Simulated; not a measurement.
# NdCuGa3, BLYP: a self-consistent calculation at fixed positions

Program: an electronic-structure code (development build), plane waves with its own PAW datasets. The cell matches entry 4344618 of the Crystallography Open Database, at 0.983 times its volume per atom.

## Input

Lengths are in Å, energies in eV and positions fractional. Keys for the starting density, mixing and convergence are left out.

```yaml
crystal:
  lattice:
    - [-2.08333689, 2.08333689, 5.17392065]
    - [2.08333689, -2.08333689, 5.17392065]
    - [2.08333689, 2.08333689, -5.17392065]
  atoms:
    - { symbol: Nd, position: [0.5691, 0.5691, 0.0], spin: 0.12 }
    - { symbol: Cu, position: [0.1834, 0.1834, 0.0], spin: 3.26 }
    - { symbol: Ga, position: [0.9558, 0.9558, 0.0] }
    - { symbol: Ga, position: [0.8197, 0.3197, 0.5] }
    - { symbol: Ga, position: [0.3197, 0.8197, 0.5] }
kpoints:
  mp_grid: { grid: [5, 5, 6], shift: [0.5, 0.5, 0.0] }
magnetization:
  spin_polarized: true
scf:
  occupations: { method: fermi_dirac, width: 0.0253 }
  lower_state_search: "off"
hamiltonian:
  pseudopotentials: { kind: paw }
  xc: blyp
basis:
  ecutwfc: 420
```

## Result

- Free energy: -25365.4881 eV per cell, -5073.0976 eV per atom (its zero depends on the PAW datasets)
- Valence electrons: 72
- Spin: collinear
- Total spin moment of the cell: about -3.3 μB

Electrons near each atom are the smooth valence density's integral over a sphere (radii in Å: Nd 1.40, Cu 1.40, Ga 1.40). The spheres may overlap, only waves up to 11 Å⁻¹ are summed, and the values aren't ionic charges. The spin moments are the program's own, from other spheres that don't overlap.

| Atom | Electrons | Spin moment, μB |
|---|---|---|
| Nd 1 | 11.54 | -3.24 |
| Cu 2 | 18.90 | 0.00 |
| Ga 3 | 12.53 | 0.01 |
| Ga 4 | 12.35 | 0.00 |
| Ga 5 | 12.35 | 0.00 |

Long-wave Fourier components of the smooth valence density, as the integral over the cell of the density times exp(-iG·r), in electrons:

| h k l | d, Å | Re | Im |
|---|---|---|---|
| 1 1 -1 | 5.174 | -9.62 | 2.47 |
| 0 1 0 | 3.865 | 8.69 | -8.29 |
| 0 1 -1 | 3.865 | 8.69 | -8.28 |
| 1 0 0 | 3.865 | 8.69 | -8.29 |
| 1 0 -1 | 3.865 | 8.69 | -8.28 |
| 1 -1 0 | 2.946 | 11.8 | 0.00 |
| 0 0 1 | 2.946 | 11.8 | 0.00 |
| 1 2 -1 | 2.657 | -8.81 | 15.9 |
| 1 2 -2 | 2.657 | -8.81 | 15.9 |
| 2 1 -2 | 2.657 | -8.81 | 15.9 |
| 2 1 -1 | 2.657 | -8.81 | 15.9 |
| 2 2 -2 | 2.587 | -1.56 | -0.66 |
| 0 2 -1 | 2.560 | 12.1 | -22.3 |
| 1 1 0 | 2.560 | 12.1 | -22.3 |

This state isn't known to be the ground state. An open f shell has many self-consistent states, and a run often ends in a higher one.
